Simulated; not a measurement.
# La4Sb4Au4, r2SCAN: a self-consistent calculation at fixed positions

Program: an electronic-structure code (development build), plane waves with its own PAW datasets. The cell is a slab in vacuum. It was generated, and needn't be a real material.

## Input

Lengths are in Å, energies in eV and positions fractional. Keys for the starting density, mixing and convergence are left out.

```yaml
crystal:
  lattice:
    - [4.654386, 0.0, 0.0]
    - [-0.596522, 16.55328, 0.0]
    - [0.0, 0.0, 15.369162]
  atoms:
    - { symbol: La, position: [0.717232, 0.005357, 0.131653] }
    - { symbol: La, position: [0.760686, 0.506763, 0.131595] }
    - { symbol: Sb, position: [0.283752, 0.106025, 0.033316] }
    - { symbol: Sb, position: [0.238394, 0.60706, 0.224589] }
    - { symbol: Sb, position: [0.284577, 0.394273, 0.037457] }
    - { symbol: Sb, position: [0.196787, 0.891293, 0.212948] }
    - { symbol: Au, position: [0.263933, 0.662111, 0.045887] }
    - { symbol: Au, position: [0.24284, 0.170059, 0.211305] }
    - { symbol: Au, position: [0.229978, 0.839281, 0.047349] }
    - { symbol: Au, position: [0.218584, 0.33883, 0.230342] }
    - { symbol: La, position: [0.753599, 0.261304, 0.127905] }
    - { symbol: La, position: [0.735038, 0.75299, 0.129191] }
kpoints:
  mp_grid: { grid: [4, 1, 1], shift: [0.5, 0.5, 0.0] }
magnetization:
  spin_polarized: false
scf:
  occupations: { method: fermi_dirac, width: 0.0326 }
  lower_state_search: "off"
hamiltonian:
  pseudopotentials: { kind: paw }
  xc: r2scan
basis:
  ecutwfc: 500
```

## Result

- Free energy: -103711.9451 eV per cell, -8642.6621 eV per atom (its zero depends on the PAW datasets)
- Energy extrapolated to zero smearing: -103711.9447 eV per cell
- Valence electrons: 180
- k-points at the start of the run: 2
- Spin: not polarised

Electrons near each atom are the smooth valence density's integral over a sphere (radii in Å: La 1.40, Sb 1.40, Au 1.40). The spheres may overlap, only waves up to 11 Å⁻¹ are summed, and the values aren't ionic charges.

| Atom | Electrons |
|---|---|
| La 1 | 8.12 |
| La 2 | 8.11 |
| Sb 3 | 13.08 |
| Sb 4 | 13.11 |
| Sb 5 | 13.07 |
| Sb 6 | 13.16 |
| Au 7 | 17.81 |
| Au 8 | 17.81 |
| Au 9 | 17.86 |
| Au 10 | 17.79 |
| La 11 | 8.10 |
| La 12 | 8.13 |

Long-wave Fourier components of the smooth valence density, as its integral over the cell times exp(-iG·r), in electrons:

| h k l | d, Å | Re | Im |
|---|---|---|---|
| 0 1 0 | 16.553 | -1.44 | -0.09 |
| 0 0 1 | 15.369 | 105 | -113 |
| 0 1 1 | 11.263 | -6.57 | 12.0 |
| 0 1 -1 | 11.263 | 9.56 | 8.29 |
| 0 2 0 | 8.277 | -20.6 | 1.39 |
| 0 0 2 | 7.685 | -6.11 | -90.2 |
| 0 2 1 | 7.287 | -8.95 | 13.3 |
| 0 2 -1 | 7.287 | -12.5 | -14.2 |
| 0 1 2 | 6.970 | 7.37 | 18.9 |
| 0 1 -2 | 6.970 | -2.48 | 23.4 |
| 0 2 2 | 5.631 | 2.49 | 7.34 |
| 0 2 -2 | 5.631 | 2.60 | -10.7 |
| 0 3 0 | 5.518 | 0.79 | 2.19 |
| 0 3 1 | 5.193 | 15.6 | -15.6 |

This state isn't known to be the ground state.
